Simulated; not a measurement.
# Ga3LaPd2, a composed functional: a self-consistent calculation at fixed positions

Program: an electronic-structure code (development build), plane waves with its own PAW datasets. The cell matches entry 1527127 of the Crystallography Open Database, at 1.013 times its volume per atom.

## Input

Lengths are in Å, energies in eV and positions fractional. Keys for the starting density, mixing and convergence are left out.

```yaml
crystal:
  lattice:
    - [5.467868, 0.0, 0.0]
    - [-2.733934, 4.735314, 0.0]
    - [0.0, 0.0, 4.294668]
  atoms:
    - { symbol: Ga, position: [0.5, 0.0, 0.5] }
    - { symbol: Ga, position: [0.5, 0.5, 0.5] }
    - { symbol: Ga, position: [0.0, 0.5, 0.5] }
    - { symbol: La, position: [0.0, 0.0, 0.0] }
    - { symbol: Pd, position: [0.3333, 0.6667, 0.0] }
    - { symbol: Pd, position: [0.6666, 0.3333, 0.0] }
kpoints:
  mp_grid: { grid: [2, 2, 3], shift: [0, 0, 0] }
magnetization:
  spin_polarized: false
scf:
  occupations: { method: gaussian, width: 0.2541 }
hamiltonian:
  pseudopotentials: { kind: paw }
  xc: { exchange: pbesol, correlation: pbesol, exx: { coeff: 0.099 } }
basis:
  ecutwfc: 420
```

## Result

The hybrid ran on the mesh above. Its free energy and density were then corrected to a 4×4×4 mesh, by adding the change that a PBEsol run showed between the two meshes.

- Free energy: -31250.7166 eV per cell, -5208.4528 eV per atom (its zero depends on the PAW datasets)
- Valence electrons: 86
- k-points at the start of the run: 6
- Spin: not polarised

Electrons near each atom are the smooth valence density's integral over a sphere (radii in Å: Ga 1.40, La 1.40, Pd 1.40). The spheres may overlap, only waves up to 11 Å⁻¹ are summed, and the values aren't ionic charges.

| Atom | Electrons |
|---|---|
| Ga 1 | 12.13 |
| Ga 2 | 12.13 |
| Ga 3 | 12.13 |
| La 4 | 8.10 |
| Pd 5 | 17.46 |
| Pd 6 | 17.46 |

Long-wave Fourier components of the smooth valence density, as its integral over the cell times exp(-iG·r), in electrons:

| h k l | d, Å | Re | Im |
|---|---|---|---|
| 0 1 0 | 4.735 | -19.0 | 0.00 |
| 1 0 0 | 4.735 | -19.0 | 0.00 |
| 1 -1 0 | 4.735 | -19.0 | 0.00 |
| 0 0 1 | 4.295 | 3.35 | 0.00 |
| 0 1 1 | 3.181 | 1.51 | 0.00 |
| 0 1 -1 | 3.181 | 1.51 | 0.00 |
| 1 0 1 | 3.181 | 1.51 | 0.00 |
| 1 0 -1 | 3.181 | 1.51 | 0.00 |
| 1 -1 1 | 3.181 | 1.51 | 0.00 |
| 1 -1 -1 | 3.181 | 1.51 | 0.00 |
| 1 1 0 | 2.734 | 16.1 | 0.01 |
| 1 -2 0 | 2.734 | 16.1 | 0.01 |
| 2 -1 0 | 2.734 | 16.1 | 0.01 |
| 0 2 0 | 2.368 | 16.6 | 0.00 |

This state isn't known to be the ground state.
